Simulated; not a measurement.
# Ba6As8Li7, PBE: a self-consistent calculation at fixed positions

Program: an electronic-structure code (development build), plane waves with its own PAW datasets. The cell is a crystal's, with a point defect. It was generated, and needn't be a real material.

## Input

Lengths are in Å, energies in eV and positions fractional. Keys for the starting density, mixing and convergence are left out.

```yaml
crystal:
  lattice:
    - [4.792297, 7.308464, -0.001764]
    - [4.795003, -7.310239, 8.4e-05]
    - [2.397546, 3.65524, -7.982929]
  atoms:
    - { symbol: Ba, position: [0.005455, 0.008785, 0.005473] }
    - { symbol: Ba, position: [0.438193, 0.513722, 0.009053] }
    - { symbol: Ba, position: [0.888257, 0.224981, 0.690903] }
    - { symbol: Ba, position: [0.378347, 0.771, 0.740591] }
    - { symbol: Ba, position: [0.625047, 0.290011, 0.27223] }
    - { symbol: Ba, position: [0.094116, 0.732869, 0.287201] }
    - { symbol: As, position: [0.061112, 0.413418, 0.99996] }
    - { symbol: As, position: [0.601489, 0.918548, 0.016016] }
    - { symbol: As, position: [0.427035, 0.112567, 0.011762] }
    - { symbol: As, position: [0.924008, 0.585436, 0.021651] }
    - { symbol: As, position: [0.204807, 0.998579, 0.553225] }
    - { symbol: As, position: [0.723368, 0.492631, 0.612747] }
    - { symbol: As, position: [0.791333, 0.993707, 0.388029] }
    - { symbol: As, position: [0.263023, 0.516231, 0.451334] }
    - { symbol: Li, position: [0.945671, 0.343156, 0.325381] }
    - { symbol: Li, position: [0.486277, 0.87539, 0.349353] }
    - { symbol: Li, position: [0.187995, 0.121116, 0.355155] }
    - { symbol: Li, position: [0.636338, 0.605054, 0.370495] }
    - { symbol: Li, position: [0.012922, 0.670985, 0.680946] }
    - { symbol: Li, position: [0.321515, 0.33181, 0.632938] }
    - { symbol: Li, position: [0.854946, 0.869099, 0.620653] }
kpoints:
  mp_grid: { grid: [3, 3, 3], shift: [0.0, 0.5, 0.0] }
magnetization:
  spin_polarized: false
scf:
  occupations: { method: fermi_dirac }
  lower_state_search: "off"
hamiltonian:
  pseudopotentials: { kind: paw }
  xc: pbe
basis:
  ecutwfc: 420
```

## Result

- Free energy: -75995.4632 eV per cell, -3618.8316 eV per atom (its zero depends on the PAW datasets)
- Energy extrapolated to zero smearing: -75995.3550 eV per cell
- Valence electrons: 201
- k-points at the start of the run: 14
- Spin: not polarised

Electrons near each atom are the smooth valence density's integral over a sphere (radii in Å: Ba 1.40, As 1.40, Li 1.40). The spheres may overlap, only waves up to 11 Å⁻¹ are summed, and the values aren't ionic charges.

| Atom | Electrons |
|---|---|
| Ba 1 | 7.38 |
| Ba 2 | 7.39 |
| Ba 3 | 7.38 |
| Ba 4 | 7.35 |
| Ba 5 | 7.42 |
| Ba 6 | 7.42 |
| As 7 | 14.32 |
| As 8 | 13.94 |
| As 9 | 13.91 |
| As 10 | 14.25 |
| As 11 | 14.07 |
| As 12 | 13.94 |
| As 13 | 14.00 |
| As 14 | 13.96 |
| Li 15 | 2.64 |
| Li 16 | 2.65 |
| Li 17 | 2.78 |
| Li 18 | 2.60 |
| Li 19 | 2.62 |
| Li 20 | 2.55 |
| Li 21 | 2.66 |

Long-wave Fourier components of the smooth valence density, as its integral over the cell times exp(-iG·r), in electrons:

| h k l | d, Å | Re | Im |
|---|---|---|---|
| 0 1 0 | 8.018 | -2.07 | 1.06 |
| 0 0 1 | 7.982 | 6.37 | -7.39 |
| 1 0 1 | 7.165 | -0.99 | 4.28 |
| 1 0 0 | 7.162 | 9.75 | 0.54 |
| 1 -1 1 | 6.646 | -15.2 | 4.48 |
| 1 -1 0 | 6.645 | -17.1 | 1.57 |
| 0 1 1 | 5.657 | -1.71 | -8.64 |
| 0 1 -1 | 5.657 | -0.59 | 2.95 |
| 1 1 1 | 4.592 | -18.0 | 9.24 |
| 1 1 0 | 4.591 | -15.5 | 2.46 |
| 1 0 2 | 4.434 | 6.31 | -16.1 |
| 1 0 -1 | 4.433 | -6.63 | 3.90 |
| 2 -1 1 | 4.343 | -4.91 | 4.29 |
| 1 -1 2 | 4.303 | -30.6 | 4.87 |

This state isn't known to be the ground state.
